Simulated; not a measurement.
# Ba2Ti2O6, r2SCAN +U: a self-consistent calculation at fixed positions

Program: an electronic-structure code (development build), plane waves with its own PAW datasets. The cell matches entry 9014492 of the Crystallography Open Database, at 1.030 times its volume per atom.

## Input

Lengths are in Å, energies in eV and positions fractional. Keys for the starting density, mixing and convergence are left out.

```yaml
crystal:
  lattice:
    - [-4.02163726, 0.0, 0.0]
    - [0.0, -5.72983344, 5.75012944]
    - [0.0, 2.86491672, 2.87506472]
  atoms:
    - { symbol: Ba, position: [0.0, 0.0, 0.0] }
    - { symbol: Ba, position: [0.0, 0.5, 0.0] }
    - { symbol: Ti, position: [0.5, 0.2585, 0.517] }
    - { symbol: Ti, position: [0.5, 0.7585, 0.517] }
    - { symbol: O, position: [0.0, 0.2445, 0.489] }
    - { symbol: O, position: [0.0, 0.7445, 0.489] }
    - { symbol: O, position: [0.5, 0.496165, 0.50453] }
    - { symbol: O, position: [0.5, 0.996165, 0.50453] }
    - { symbol: O, position: [0.5, 0.252265, 0.99233] }
    - { symbol: O, position: [0.5, 0.752265, 0.99233] }
kpoints:
  mp_grid: { grid: [5, 3, 5], shift: [0.0, 0.0, 0.0] }
magnetization:
  spin_polarized: true
scf:
  occupations: { method: fermi_dirac }
hamiltonian:
  pseudopotentials: { kind: paw }
  xc: r2scan
  hubbard:
    projectors: all-electron-ortho-atomic
    sites: [{ species: Ti, l: d, u_eff: 3.02 }]
basis:
  ecutwfc: 500
```

## Result

- Free energy: -20362.3939 eV per cell, -2036.2394 eV per atom (its zero depends on the PAW datasets)
- Energy extrapolated to zero smearing: -20362.3939 eV per cell
- Valence electrons: 80
- k-points at the start of the run: 24
- Spin: collinear, with every site's spin moment under 0.01 μB

Electrons near each atom are the smooth valence density's integral over a sphere (radii in Å: Ba 1.40, Ti 1.40, O 0.95). The spheres may overlap, only waves up to 11 Å⁻¹ are summed, and the values aren't ionic charges.

| Atom | Electrons |
|---|---|
| Ba 1 | 7.42 |
| Ba 2 | 7.42 |
| Ti 3 | 11.47 |
| Ti 4 | 11.47 |
| O 5 | 5.74 |
| O 6 | 5.74 |
| O 7 | 5.74 |
| O 8 | 5.74 |
| O 9 | 5.74 |
| O 10 | 5.74 |

Long-wave Fourier components of the smooth valence density, as its integral over the cell times exp(-iG·r), in electrons:

| h k l | d, Å | Re | Im |
|---|---|---|---|
| 0 0 1 | 4.059 | -16.9 | 1.95 |
| 0 2 0 | 4.059 | -16.9 | 1.95 |
| 1 0 0 | 4.022 | -16.9 | 0.00 |
| 0 2 1 | 2.875 | 10.7 | -2.11 |
| 0 2 -1 | 2.865 | 11.1 | 0.00 |
| 1 0 1 | 2.857 | 10.9 | -2.78 |
| 1 0 -1 | 2.857 | 10.9 | 2.78 |
| 1 2 0 | 2.857 | 10.9 | -2.78 |
| 1 -2 0 | 2.857 | 10.9 | 2.78 |
| 1 2 1 | 2.339 | 14.8 | 3.79 |
| 1 -2 -1 | 2.339 | 14.8 | -3.79 |
| 1 2 -1 | 2.333 | 14.5 | 0.00 |
| 1 -2 1 | 2.333 | 14.5 | 0.00 |
| 0 0 2 | 2.029 | 30.0 | -0.90 |

This state isn't known to be the ground state.
